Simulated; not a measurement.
# Ni2Y2In4, PBE: a self-consistent calculation at fixed positions

Program: an electronic-structure code (development build), plane waves with its own PAW datasets. The cell is strained, with displaced atoms. It was generated, and needn't be a real material.

## Input

Lengths are in Å, energies in eV and positions fractional. Keys for the starting density, mixing and convergence are left out.

```yaml
crystal:
  lattice:
    - [4.233149, 0.128043, -0.036205]
    - [1.961981, -4.974844, -0.067744]
    - [0.061248, -0.069554, -7.658019]
  atoms:
    - { symbol: Ni, position: [0.786971, 0.448206, 0.763212] }
    - { symbol: Ni, position: [0.229, 0.576355, 0.249833] }
    - { symbol: "Y", position: [0.07043, 0.902162, 0.762519] }
    - { symbol: "Y", position: [0.899697, 0.154175, 0.245699] }
    - { symbol: In, position: [0.369375, 0.256903, 0.963634] }
    - { symbol: In, position: [0.634783, 0.701213, 0.442605] }
    - { symbol: In, position: [0.627913, 0.715287, 0.039074] }
    - { symbol: In, position: [0.358906, 0.264007, 0.563954] }
kpoints:
  mp_grid: { grid: [5, 4, 3], shift: [0.0, 0.5, 0.5] }
magnetization:
  spin_polarized: false
scf:
  occupations: { method: gaussian, width: 0.1594 }
  lower_state_search: "off"
hamiltonian:
  pseudopotentials: { kind: paw }
  xc: pbe
basis:
  ecutwfc: 420
```

## Result

- Free energy: -41770.9258 eV per cell, -5221.3657 eV per atom (its zero depends on the PAW datasets)
- Energy extrapolated to zero smearing: -41770.8944 eV per cell
- Valence electrons: 110
- k-points at the start of the run: 30
- Spin: not polarised

Electrons near each atom are the smooth valence density's integral over a sphere (radii in Å: Ni 1.38, Y 1.40, In 1.40). The spheres may overlap, only waves up to 11 Å⁻¹ are summed, and the values aren't ionic charges.

| Atom | Electrons |
|---|---|
| Ni 1 | 17.65 |
| Ni 2 | 17.66 |
| Y 3 | 8.93 |
| Y 4 | 8.89 |
| In 5 | 11.68 |
| In 6 | 11.60 |
| In 7 | 11.70 |
| In 8 | 11.58 |

Long-wave Fourier components of the smooth valence density, as its integral over the cell times exp(-iG·r), in electrons:

| h k l | d, Å | Re | Im |
|---|---|---|---|
| 0 0 1 | 7.656 | 3.51 | 0.17 |
| 0 1 0 | 5.031 | -25.3 | -0.40 |
| 0 1 1 | 4.243 | 13.9 | 1.79 |
| 0 1 -1 | 4.167 | -13.0 | -2.27 |
| 1 0 0 | 3.985 | -7.57 | 0.48 |
| 0 0 2 | 3.828 | -13.9 | 2.34 |
| 1 1 0 | 3.815 | -3.22 | -4.48 |
| 1 0 1 | 3.547 | -15.0 | 3.09 |
| 1 0 -1 | 3.522 | 14.4 | -0.99 |
| 1 1 1 | 3.446 | 17.2 | -5.21 |
| 1 1 -1 | 3.383 | -17.0 | 3.63 |
| 0 1 2 | 3.076 | 10.4 | -2.77 |
| 0 1 -2 | 3.018 | 17.2 | 1.28 |
| 1 0 2 | 2.773 | -32.3 | 0.93 |

This state isn't known to be the ground state.
